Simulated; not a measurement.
# YbIn5Co, PBE: a self-consistent calculation at fixed positions

Program: an electronic-structure code (development build), plane waves with its own PAW datasets. The cell is strained, with displaced atoms. It was generated, and needn't be a real material.

## Input

Lengths are in Å, energies in eV and positions fractional. Keys for the starting density, mixing and convergence are left out.

```yaml
crystal:
  lattice:
    - [4.510244, 1.2e-05, -0.002205]
    - [1.2e-05, 4.508226, -0.003562]
    - [-0.003595, -0.005807, 7.350195]
  atoms:
    - { symbol: Yb, position: [0.002556, 0.985736, 0.995207] }
    - { symbol: In, position: [0.5164, 0.52188, 0.003637] }
    - { symbol: In, position: [0.504419, 0.009859, 0.302719] }
    - { symbol: In, position: [0.013611, 0.49439, 0.307585] }
    - { symbol: In, position: [0.493454, 0.002126, 0.687511] }
    - { symbol: In, position: [0.986726, 0.511108, 0.676497] }
    - { symbol: Co, position: [0.003791, 0.001199, 0.514342] }
kpoints:
  mp_grid: { grid: [4, 4, 3], shift: [0.0, 0.0, 0.5] }
magnetization:
  spin_polarized: false
scf:
  occupations: { method: fermi_dirac }
  lower_state_search: "off"
hamiltonian:
  pseudopotentials: { kind: paw }
  xc: pbe
basis:
  ecutwfc: 420
```

## Result

- Free energy: -46911.4729 eV per cell, -6701.6390 eV per atom (its zero depends on the PAW datasets)
- Energy extrapolated to zero smearing: -46911.3997 eV per cell
- Valence electrons: 106
- k-points at the start of the run: 26
- Spin: not polarised

Electrons near each atom are the smooth valence density's integral over a sphere (radii in Å: Yb 1.40, In 1.40, Co 1.39). The spheres may overlap, only waves up to 11 Å⁻¹ are summed, and the values aren't ionic charges.

| Atom | Electrons |
|---|---|
| Yb 1 | 22.11 |
| In 2 | 11.54 |
| In 3 | 11.56 |
| In 4 | 11.59 |
| In 5 | 11.63 |
| In 6 | 11.65 |
| Co 7 | 16.79 |

Long-wave Fourier components of the smooth valence density, as its integral over the cell times exp(-iG·r), in electrons:

| h k l | d, Å | Re | Im |
|---|---|---|---|
| 0 0 1 | 7.350 | 0.23 | 1.14 |
| 1 0 0 | 4.510 | 24.7 | 0.20 |
| 0 1 0 | 4.508 | 24.8 | 2.63 |
| 1 0 -1 | 3.846 | -4.58 | -0.91 |
| 0 1 -1 | 3.846 | -2.43 | 0.85 |
| 1 0 1 | 3.842 | -6.09 | 2.87 |
| 0 1 1 | 3.840 | -5.03 | 5.34 |
| 0 0 2 | 3.675 | 15.6 | -3.81 |
| 1 1 0 | 3.188 | 5.86 | -0.26 |
| 1 -1 0 | 3.188 | 6.17 | -2.70 |
| 1 1 -1 | 2.927 | 20.7 | -2.28 |
| 1 -1 1 | 2.926 | 24.1 | 1.11 |
| 1 -1 -1 | 2.925 | 20.0 | -2.76 |
| 1 1 1 | 2.923 | 23.1 | 1.48 |

This state isn't known to be the ground state.
